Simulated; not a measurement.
# Cu4CdYb, a composed functional: a self-consistent calculation at fixed positions

Program: an electronic-structure code (development build), plane waves with its own PAW datasets. The cell matches entry 7222719 of the Crystallography Open Database, at 1.032 times its volume per atom.

## Input

Lengths are in Å, energies in eV and positions fractional. Keys for the starting density, mixing and convergence are left out.

```yaml
crystal:
  lattice:
    - [0.0, 3.602817, 3.602817]
    - [3.602817, 0.0, 3.602817]
    - [3.602817, 3.602817, 0.0]
  atoms:
    - { symbol: Cu, position: [0.37413, 0.37413, 0.37413], spin: 1.0 }
    - { symbol: Cu, position: [0.87761, 0.37413, 0.37413], spin: 1.0 }
    - { symbol: Cu, position: [0.37413, 0.37413, 0.87761], spin: 1.0 }
    - { symbol: Cu, position: [0.37413, 0.87761, 0.37413], spin: 1.0 }
    - { symbol: Cd, position: [0.0, 0.0, 0.0] }
    - { symbol: Yb, position: [0.75, 0.75, 0.75], spin: 1.0 }
kpoints:
  mp_grid: { grid: [4, 4, 4], shift: [0, 0, 0] }
magnetization:
  spin_polarized: true
scf:
  occupations: { method: fermi_dirac, width: 0.0221 }
hamiltonian:
  pseudopotentials: { kind: paw }
  xc:
    exchange: pbe
    correlation: pbe
    exx: { coeff: 0.172, omega: 0.131 }
basis:
  ecutwfc: 420
```

## Result

- Free energy: -48549.5783 eV per cell, -8091.5964 eV per atom (its zero depends on the PAW datasets)
- Energy extrapolated to zero smearing: -48549.5766 eV per cell
- Valence electrons: 120
- k-points at the start of the run: 8
- Spin: collinear
- Total spin moment of the cell: about -0.9 μB

Electrons near each atom are the smooth valence density's integral over a sphere (radii in Å: Cu 1.40, Cd 1.40, Yb 1.40). The spheres may overlap, only waves up to 11 Å⁻¹ are summed, and the values aren't ionic charges. The spin moments are the program's own, from other spheres that don't overlap.

| Atom | Electrons | Spin moment, μB |
|---|---|---|
| Cu 1 | 18.65 | -0.07 |
| Cu 2 | 18.65 | -0.07 |
| Cu 3 | 18.65 | -0.07 |
| Cu 4 | 18.65 | -0.07 |
| Cd 5 | 18.79 | -0.08 |
| Yb 6 | 22.15 | -0.11 |

Long-wave Fourier components of the smooth valence density, as its integral over the cell times exp(-iG·r), in electrons:

| h k l | d, Å | Re | Im |
|---|---|---|---|
| 0 0 1 | 4.160 | -6.82 | -4.32 |
| 0 1 0 | 4.160 | -6.82 | -4.32 |
| 1 0 0 | 4.160 | -6.82 | -4.32 |
| 1 1 1 | 4.160 | -6.82 | 4.32 |
| 0 1 1 | 3.603 | -3.81 | 0.00 |
| 1 0 1 | 3.603 | -3.81 | 0.00 |
| 1 1 0 | 3.603 | -3.81 | 0.00 |
| 0 1 -1 | 2.548 | 26.7 | 0.00 |
| 1 0 -1 | 2.548 | 26.7 | 0.00 |
| 1 1 2 | 2.548 | 26.7 | 0.00 |
| 1 -1 0 | 2.548 | 26.7 | 0.00 |
| 1 2 1 | 2.548 | 26.7 | 0.00 |
| 2 1 1 | 2.548 | 26.7 | 0.00 |
| 0 1 2 | 2.173 | 27.4 | -30.0 |

This state isn't known to be the ground state.
